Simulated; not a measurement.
# CuF2Ca2Cl5H3, r2SCAN: a self-consistent calculation at fixed positions

Program: an electronic-structure code (development build), plane waves with its own PAW datasets. The cell is a stack of two films. It was generated, and needn't be a real material.

## Input

Lengths are in Å, energies in eV and positions fractional. Keys for the starting density, mixing and convergence are left out.

```yaml
crystal:
  lattice:
    - [3.816895, 0.049883, 0.011409]
    - [-0.074162, 3.938188, -0.011059]
    - [0.046271, -0.043394, 15.723759]
  atoms:
    - { symbol: Cu, position: [0.396521, 0.437269, 0.044396] }
    - { symbol: F, position: [0.910837, 0.417048, 0.051928] }
    - { symbol: F, position: [0.416004, 0.921073, 0.054306] }
    - { symbol: Ca, position: [0.916342, 0.93615, 0.14706] }
    - { symbol: Ca, position: [0.429814, 0.432121, 0.426187] }
    - { symbol: Cl, position: [0.926022, 0.915714, 0.355527] }
    - { symbol: Cl, position: [0.429376, 0.408014, 0.225085] }
    - { symbol: H, position: [0.776061, 0.117107, 0.570013] }
    - { symbol: H, position: [0.249373, 0.617161, 0.723113] }
    - { symbol: H, position: [0.783992, 0.132306, 0.887492] }
    - { symbol: Cl, position: [0.299829, 0.615716, 0.570432] }
    - { symbol: Cl, position: [0.742425, 0.082547, 0.734836] }
    - { symbol: Cl, position: [0.278249, 0.636507, 0.882244] }
kpoints:
  mp_grid: { grid: [5, 5, 2], shift: [0.0, 0.5, 0.0] }
magnetization:
  spin_polarized: false
scf:
  occupations: { method: fermi_dirac }
  lower_state_search: "off"
hamiltonian:
  pseudopotentials: { kind: paw }
  xc: r2scan
basis:
  ecutwfc: 500
```

## Result

- Free energy: -17365.4689 eV per cell, -1335.8053 eV per atom (its zero depends on the PAW datasets)
- Energy extrapolated to zero smearing: -17365.4128 eV per cell
- Valence electrons: 91
- k-points at the start of the run: 26
- Spin: not polarised

Electrons near each atom are the smooth valence density's integral over a sphere (radii in Å: Cu 1.40, F 0.96, Ca 1.40, Cl 1.28, H 0.66). The spheres may overlap, only waves up to 11 Å⁻¹ are summed, and the values aren't ionic charges.

| Atom | Electrons |
|---|---|
| Cu 1 | 19.04 |
| F 2 | 6.78 |
| F 3 | 6.78 |
| Ca 4 | 8.36 |
| Ca 5 | 8.42 |
| Cl 6 | 6.25 |
| Cl 7 | 6.26 |
| H 8 | 0.44 |
| H 9 | 0.30 |
| H 10 | 0.33 |
| Cl 11 | 6.15 |
| Cl 12 | 5.95 |
| Cl 13 | 6.03 |

Long-wave Fourier components of the smooth valence density, as its integral over the cell times exp(-iG·r), in electrons:

| h k l | d, Å | Re | Im |
|---|---|---|---|
| 0 0 1 | 15.723 | 23.1 | -17.4 |
| 0 0 2 | 7.862 | 19.6 | -15.1 |
| 0 0 3 | 5.241 | 8.95 | -25.8 |
| 0 1 0 | 3.939 | -16.6 | -2.85 |
| 0 0 4 | 3.931 | 0.48 | -18.1 |
| 0 1 -1 | 3.826 | -4.91 | -6.84 |
| 1 0 0 | 3.817 | -15.3 | -12.5 |
| 0 1 1 | 3.816 | -10.5 | -0.77 |
| 1 0 1 | 3.714 | -7.35 | -4.64 |
| 1 0 -1 | 3.704 | -4.57 | -7.48 |
| 0 1 -2 | 3.529 | -16.9 | -3.29 |
| 0 1 2 | 3.514 | -22.6 | -1.09 |
| 1 0 2 | 3.442 | -13.6 | -12.6 |
| 1 0 -2 | 3.426 | -12.5 | -17.0 |

This state isn't known to be the ground state.
